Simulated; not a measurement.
# Cs2Hg2F6, r2SCAN with spin-orbit coupling: a self-consistent calculation at fixed positions

Program: an electronic-structure code (development build), plane waves with its own PAW datasets. The cell is strained, with displaced atoms. It was generated, and needn't be a real material.

## Input

Lengths are in Å, energies in eV and positions fractional. Keys for the starting density, mixing and convergence are left out.

```yaml
crystal:
  lattice:
    - [4.703944, -0.081953, -4.695638]
    - [-0.027369, 4.648362, 0.054584]
    - [4.625978, 0.027215, 4.617671]
  atoms:
    - { symbol: Cs, position: [0.989631, 0.982327, 0.001078] }
    - { symbol: Cs, position: [0.469272, 0.058815, 0.500971] }
    - { symbol: Hg, position: [0.00877, 0.509487, 0.50565] }
    - { symbol: Hg, position: [0.523871, 0.476237, 0.984143] }
    - { symbol: F, position: [0.26545, 0.512693, 0.780605] }
    - { symbol: F, position: [0.72659, 0.463758, 0.228734] }
    - { symbol: F, position: [0.993874, 0.033588, 0.506629] }
    - { symbol: F, position: [0.497539, 0.005914, 0.978773] }
    - { symbol: F, position: [0.254472, 0.461587, 0.264628] }
    - { symbol: F, position: [0.739763, 0.540349, 0.712719] }
kpoints:
  mp_grid: { grid: [3, 4, 3], shift: [0.5, 0.0, 0.5] }
magnetization:
  noncollinear: true
  spin_orbit: true
scf:
  occupations: { method: cold, width: 0.0182 }
hamiltonian:
  pseudopotentials: { kind: paw_fr }
  xc: r2scan
basis:
  ecutwfc: 500
```

## Result

- Free energy: -43814.2679 eV per cell, -4381.4268 eV per atom (its zero depends on the PAW datasets)
- Energy extrapolated to zero smearing: -43814.2679 eV per cell
- Valence electrons: 100
- k-points at the start of the run: 19
- Spin: spinor wavefunctions, with every site's spin moment under 0.01 μB

Electrons near each atom are the smooth valence density's integral over a sphere (radii in Å: Cs 1.40, Hg 1.40, F 0.96). The spheres may overlap, only waves up to 11 Å⁻¹ are summed, and the values aren't ionic charges.

| Atom | Electrons |
|---|---|
| Cs 1 | 6.67 |
| Cs 2 | 6.69 |
| Hg 3 | 18.31 |
| Hg 4 | 18.47 |
| F 5 | 6.69 |
| F 6 | 6.70 |
| F 7 | 6.68 |
| F 8 | 6.69 |
| F 9 | 6.67 |
| F 10 | 6.68 |

Long-wave Fourier components of the smooth valence density, as the integral over the cell of the density times exp(-iG·r), in electrons:

| h k l | d, Å | Re | Im |
|---|---|---|---|
| 1 0 0 | 6.645 | -2.08 | 0.88 |
| 0 0 1 | 6.536 | -0.12 | 3.33 |
| 1 0 1 | 4.664 | -34.1 | 1.46 |
| 1 0 -1 | 4.655 | -33.6 | 4.60 |
| 0 1 0 | 4.647 | -33.7 | -5.24 |
| 1 -1 0 | 3.853 | 2.99 | -5.65 |
| 0 1 1 | 3.802 | -4.03 | -0.98 |
| 0 1 -1 | 3.773 | 5.03 | 0.56 |
| 1 1 0 | 3.765 | 0.84 | 2.57 |
| 1 -1 -1 | 3.328 | 21.0 | -3.75 |
| 2 0 0 | 3.322 | 21.9 | -3.99 |
| 1 -1 1 | 3.311 | 20.7 | -1.75 |
| 1 1 1 | 3.273 | 23.0 | 0.07 |
| 0 0 2 | 3.268 | 22.9 | 1.73 |

This state isn't known to be the ground state.
